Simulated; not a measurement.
# Cr4Sn8, r2SCAN: a self-consistent calculation at fixed positions

Program: an electronic-structure code (development build), plane waves with its own PAW datasets. The cell matches entry 1528217 of the Crystallography Open Database, at 1.047 times its volume per atom.

## Input

Lengths are in Å, energies in eV and positions fractional. Keys for the starting density, mixing and convergence are left out.

```yaml
crystal:
  lattice:
    - [0.0, 5.499822, 0.0]
    - [0.0, -2.749911, 9.33863]
    - [4.792165, 2.749911, 0.0]
  atoms:
    - { symbol: Cr, position: [0.87296, 0.74592, 0.0] }
    - { symbol: Cr, position: [0.12704, 0.25408, 0.0] }
    - { symbol: Cr, position: [0.37704, 0.75408, 0.5] }
    - { symbol: Cr, position: [0.12296, 0.24592, 0.5] }
    - { symbol: Sn, position: [0.58141, 0.16282, 0.0] }
    - { symbol: Sn, position: [0.41859, 0.83718, 0.0] }
    - { symbol: Sn, position: [0.66859, 0.33718, 0.5] }
    - { symbol: Sn, position: [0.83141, 0.66282, 0.5] }
    - { symbol: Sn, position: [0.83537, 0.0, 0.32926] }
    - { symbol: Sn, position: [0.16463, 0.0, 0.67074] }
    - { symbol: Sn, position: [0.41463, 0.5, 0.17074] }
    - { symbol: Sn, position: [0.08537, 0.5, 0.82926] }
kpoints:
  mp_grid: { grid: [4, 2, 4], shift: [0.0, 0.0, 0.0] }
magnetization:
  spin_polarized: false
scf:
  occupations: { method: fermi_dirac }
  lower_state_search: "off"
hamiltonian:
  pseudopotentials: { kind: paw }
  xc: r2scan
basis:
  ecutwfc: 500
```

## Result

- Free energy: -61835.9621 eV per cell, -5152.9968 eV per atom (its zero depends on the PAW datasets)
- Energy extrapolated to zero smearing: -61835.8035 eV per cell
- Valence electrons: 168
- k-points at the start of the run: 14
- Spin: not polarised

Electrons near each atom are the smooth valence density's integral over a sphere (radii in Å: Cr 1.40, Sn 1.40). The spheres may overlap, only waves up to 11 Å⁻¹ are summed, and the values aren't ionic charges.

| Atom | Electrons |
|---|---|
| Cr 1 | 13.30 |
| Cr 2 | 13.30 |
| Cr 3 | 13.30 |
| Cr 4 | 13.30 |
| Sn 5 | 12.26 |
| Sn 6 | 12.26 |
| Sn 7 | 12.26 |
| Sn 8 | 12.26 |
| Sn 9 | 12.26 |
| Sn 10 | 12.26 |
| Sn 11 | 12.26 |
| Sn 12 | 12.26 |

Long-wave Fourier components of the smooth valence density, as its integral over the cell times exp(-iG·r), in electrons:

| h k l | d, Å | Re | Im |
|---|---|---|---|
| 0 2 0 | 4.669 | -23.2 | 0.00 |
| 1 0 0 | 4.622 | 8.46 | -8.46 |
| 1 0 1 | 4.622 | 8.46 | 8.46 |
| 1 -1 0 | 4.622 | 8.46 | 8.46 |
| 1 -1 1 | 4.622 | 8.46 | -8.46 |
| 0 1 1 | 4.264 | 0.71 | 0.00 |
| 0 1 -1 | 4.264 | 0.71 | 0.00 |
| 1 1 0 | 3.787 | -6.62 | -6.62 |
| 1 1 1 | 3.787 | -6.62 | 6.62 |
| 1 -2 0 | 3.787 | -6.62 | 6.62 |
| 1 -2 1 | 3.787 | -6.62 | -6.62 |
| 1 2 0 | 2.941 | 9.35 | -9.35 |
| 1 2 1 | 2.941 | 9.35 | 9.35 |
| 1 -3 0 | 2.941 | 9.35 | 9.35 |

This state isn't known to be the ground state.
